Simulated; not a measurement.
# Eu2Na2Sb2, r2SCANh: a self-consistent calculation at fixed positions

Program: an electronic-structure code (development build), plane waves with its own PAW datasets. The cell is a known structure type with other elements put in, at an estimated volume. It was generated, and needn't be a real material.

## Input

Lengths are in Å, energies in eV and positions fractional. Keys for the starting density, mixing and convergence are left out.

```yaml
crystal:
  lattice:
    - [4.212535, 0.0, 0.0]
    - [0.0, 4.212535, 0.0]
    - [0.0, 0.0, 8.763244]
  atoms:
    - { symbol: Eu, position: [0.0, 0.0, 0.0] }
    - { symbol: Eu, position: [0.5, 0.5, 0.0] }
    - { symbol: Na, position: [0.5, 0.0, 0.6315] }
    - { symbol: Na, position: [0.0, 0.5, 0.3685] }
    - { symbol: Sb, position: [0.5, 0.0, 0.2885] }
    - { symbol: Sb, position: [0.0, 0.5, 0.7115] }
kpoints:
  mp_grid: { grid: [3, 3, 1], shift: [0, 0, 0] }
magnetization:
  spin_polarized: false
scf:
  occupations: { method: methfessel_paxton, width: 0.0489 }
hamiltonian:
  pseudopotentials: { kind: paw }
  xc: r2scanh
basis:
  ecutwfc: 500
```

## Result

The hybrid ran on the mesh above. Its free energy and density were then corrected to a 4×4×2 mesh, by adding the change that an r2SCAN run showed between the two meshes.

- Free energy: -33519.7094 eV per cell, -5586.6182 eV per atom (its zero depends on the PAW datasets)
- Valence electrons: 82
- Spin: not polarised

Electrons near each atom are the smooth valence density's integral over a sphere (radii in Å: Eu 1.40, Na 1.40, Sb 1.40). The spheres may overlap, only waves up to 11 Å⁻¹ are summed, and the values aren't ionic charges.

| Atom | Electrons |
|---|---|
| Eu 1 | 14.89 |
| Eu 2 | 14.89 |
| Na 3 | 8.35 |
| Na 4 | 8.35 |
| Sb 5 | 13.22 |
| Sb 6 | 13.22 |

Long-wave Fourier components of the smooth valence density, as its integral over the cell times exp(-iG·r), in electrons:

| h k l | d, Å | Re | Im |
|---|---|---|---|
| 0 0 1 | 8.763 | 12.9 | 0.00 |
| 0 0 2 | 4.382 | 3.20 | 0.00 |
| 0 1 1 | 3.797 | 0.00 | -10.0 |
| 0 1 -1 | 3.797 | 0.00 | 10.0 |
| 1 0 1 | 3.797 | 0.00 | 9.94 |
| 1 0 -1 | 3.797 | 0.00 | -9.94 |
| 0 1 2 | 3.037 | 0.01 | -5.05 |
| 0 1 -2 | 3.037 | -0.01 | 5.05 |
| 1 0 2 | 3.037 | -0.02 | 5.05 |
| 1 0 -2 | 3.037 | 0.02 | -5.05 |
| 1 1 0 | 2.979 | -11.9 | 0.01 |
| 1 -1 0 | 2.979 | -12.2 | 0.00 |
| 0 0 3 | 2.921 | 40.5 | 0.00 |
| 1 1 1 | 2.820 | 30.8 | -0.02 |

This state isn't known to be the ground state.
